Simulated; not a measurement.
# Ca2In4Ta4, PBE: a self-consistent calculation at fixed positions

Program: an electronic-structure code (development build), plane waves with its own PAW datasets. The cell is a known structure type with other elements put in, then strained and with its atoms displaced. It was generated, and needn't be a real material.

## Input

Lengths are in Å, energies in eV and positions fractional. Keys for the starting density, mixing and convergence are left out.

```yaml
crystal:
  lattice:
    - [1.948657, 3.420199, 0.011297]
    - [-2.025163, 3.464369, 0.005735]
    - [0.024072, 0.04256, 17.360463]
  atoms:
    - { symbol: Ca, position: [0.993096, 0.024723, 0.498788] }
    - { symbol: Ca, position: [0.014695, 0.991074, 0.004263] }
    - { symbol: In, position: [0.649545, 0.676157, 0.331692] }
    - { symbol: In, position: [0.347264, 0.327587, 0.830799] }
    - { symbol: In, position: [0.663361, 0.676227, 0.177744] }
    - { symbol: In, position: [0.337942, 0.331688, 0.669931] }
    - { symbol: Ta, position: [0.328092, 0.321997, 0.394179] }
    - { symbol: Ta, position: [0.625699, 0.677063, 0.904055] }
    - { symbol: Ta, position: [0.33754, 0.32054, 0.100313] }
    - { symbol: Ta, position: [0.671028, 0.646194, 0.604933] }
kpoints:
  mp_grid: { grid: [5, 5, 1], shift: [0.0, 0.5, 0.5] }
magnetization:
  spin_polarized: false
scf:
  occupations: { method: fermi_dirac }
  lower_state_search: "off"
hamiltonian:
  pseudopotentials: { kind: paw }
  xc: pbe
basis:
  ecutwfc: 420
```

## Result

- Free energy: -65736.1314 eV per cell, -6573.6131 eV per atom (its zero depends on the PAW datasets)
- Energy extrapolated to zero smearing: -65735.9332 eV per cell
- Valence electrons: 124
- k-points at the start of the run: 13
- Spin: not polarised

Electrons near each atom are the smooth valence density's integral over a sphere (radii in Å: Ca 1.40, In 1.40, Ta 1.40). The spheres may overlap, only waves up to 11 Å⁻¹ are summed, and the values aren't ionic charges.

| Atom | Electrons |
|---|---|
| Ca 1 | 8.81 |
| Ca 2 | 8.93 |
| In 3 | 11.99 |
| In 4 | 11.81 |
| In 5 | 11.78 |
| In 6 | 11.93 |
| Ta 7 | 11.34 |
| Ta 8 | 11.25 |
| Ta 9 | 11.22 |
| Ta 10 | 11.30 |

Long-wave Fourier components of the smooth valence density, as its integral over the cell times exp(-iG·r), in electrons:

| h k l | d, Å | Re | Im |
|---|---|---|---|
| 0 0 1 | 17.360 | 0.07 | -0.93 |
| 0 0 2 | 8.680 | 5.47 | 0.34 |
| 0 0 3 | 5.787 | 2.97 | 0.87 |
| 0 0 4 | 4.340 | -31.2 | 0.95 |
| 0 1 0 | 3.475 | -17.7 | -1.17 |
| 0 0 5 | 3.472 | 1.54 | -1.11 |
| 1 1 0 | 3.442 | -17.8 | -2.25 |
| 1 0 0 | 3.408 | -22.3 | -1.44 |
| 0 1 1 | 3.407 | 11.7 | 0.12 |
| 0 1 -1 | 3.407 | -9.27 | 2.89 |
| 1 1 1 | 3.379 | -9.47 | 3.11 |
| 1 1 -1 | 3.373 | 10.7 | -1.17 |
| 1 0 1 | 3.348 | 7.98 | -2.40 |
| 1 0 -1 | 3.341 | -11.2 | -0.92 |

This state isn't known to be the ground state.
